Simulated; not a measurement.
# F2S2Re2, r2SCAN +U: a self-consistent calculation at fixed positions

Program: an electronic-structure code (development build), plane waves with its own PAW datasets. The cell is a known structure type with other elements put in, then strained and with its atoms displaced. It was generated, and needn't be a real material.

## Input

Lengths are in Å, energies in eV and positions fractional. Keys for the starting density, mixing and convergence are left out.

```yaml
crystal:
  lattice:
    - [3.49929, -0.038031, -0.01414]
    - [-0.038031, 3.585912, -0.008793]
    - [-0.025612, -0.015927, 6.48294]
  atoms:
    - { symbol: F, position: [0.681514, 0.30646, 3.5e-05] }
    - { symbol: F, position: [0.152256, 0.711924, 0.995569] }
    - { symbol: S, position: [0.203878, 0.242245, 0.677657] }
    - { symbol: S, position: [0.766212, 0.718767, 0.375519] }
    - { symbol: Re, position: [0.307581, 0.208963, 0.278669] }
    - { symbol: Re, position: [0.735733, 0.714785, 0.784068] }
kpoints:
  mp_grid: { grid: [5, 5, 3], shift: [0.0, 0.5, 0.0] }
magnetization:
  spin_polarized: false
scf:
  occupations: { method: fermi_dirac, width: 0.0593 }
  lower_state_search: "off"
hamiltonian:
  pseudopotentials: { kind: paw }
  xc: r2scan
  hubbard:
    projectors: all-electron-ortho-atomic
    sites: [{ species: Re, l: d, u_eff: 2.32 }]
basis:
  ecutwfc: 500
```

## Result

- Free energy: -25182.5897 eV per cell, -4197.0983 eV per atom (its zero depends on the PAW datasets)
- Energy extrapolated to zero smearing: -25182.5740 eV per cell
- Valence electrons: 56
- k-points at the start of the run: 38
- Spin: not polarised

Electrons near each atom are the smooth valence density's integral over a sphere (radii in Å: F 0.96, S 1.32, Re 1.40). The spheres may overlap, only waves up to 11 Å⁻¹ are summed, and the values aren't ionic charges.

| Atom | Electrons |
|---|---|
| F 1 | 6.79 |
| F 2 | 6.78 |
| S 3 | 5.49 |
| S 4 | 5.48 |
| Re 5 | 13.34 |
| Re 6 | 13.57 |

Eigenvalues of the Hubbard occupation matrices (for one spin):

- Re 5 5d: 0.31 0.38 0.38 0.89 0.91
- Re 6 5d: 0.26 0.37 0.39 0.78 0.94

Long-wave Fourier components of the smooth valence density, as its integral over the cell times exp(-iG·r), in electrons:

| h k l | d, Å | Re | Im |
|---|---|---|---|
| 0 0 1 | 6.483 | 7.85 | 1.06 |
| 0 1 0 | 3.585 | -3.57 | 0.14 |
| 1 0 0 | 3.499 | -2.01 | 1.16 |
| 0 0 2 | 3.241 | -6.82 | 7.71 |
| 0 1 -1 | 3.144 | 8.28 | 6.32 |
| 0 1 1 | 3.131 | -15.6 | -0.82 |
| 1 0 -1 | 3.089 | 12.4 | 0.00 |
| 1 0 1 | 3.068 | -10.8 | 5.82 |
| 1 -1 0 | 2.531 | 7.30 | -10.2 |
| 1 1 0 | 2.478 | -7.99 | 2.03 |
| 0 1 -2 | 2.410 | 0.42 | 1.49 |
| 0 1 2 | 2.398 | -6.34 | 0.85 |
| 1 0 -2 | 2.387 | 5.90 | 2.35 |
| 1 0 2 | 2.368 | 0.19 | -0.13 |

This state isn't known to be the ground state.
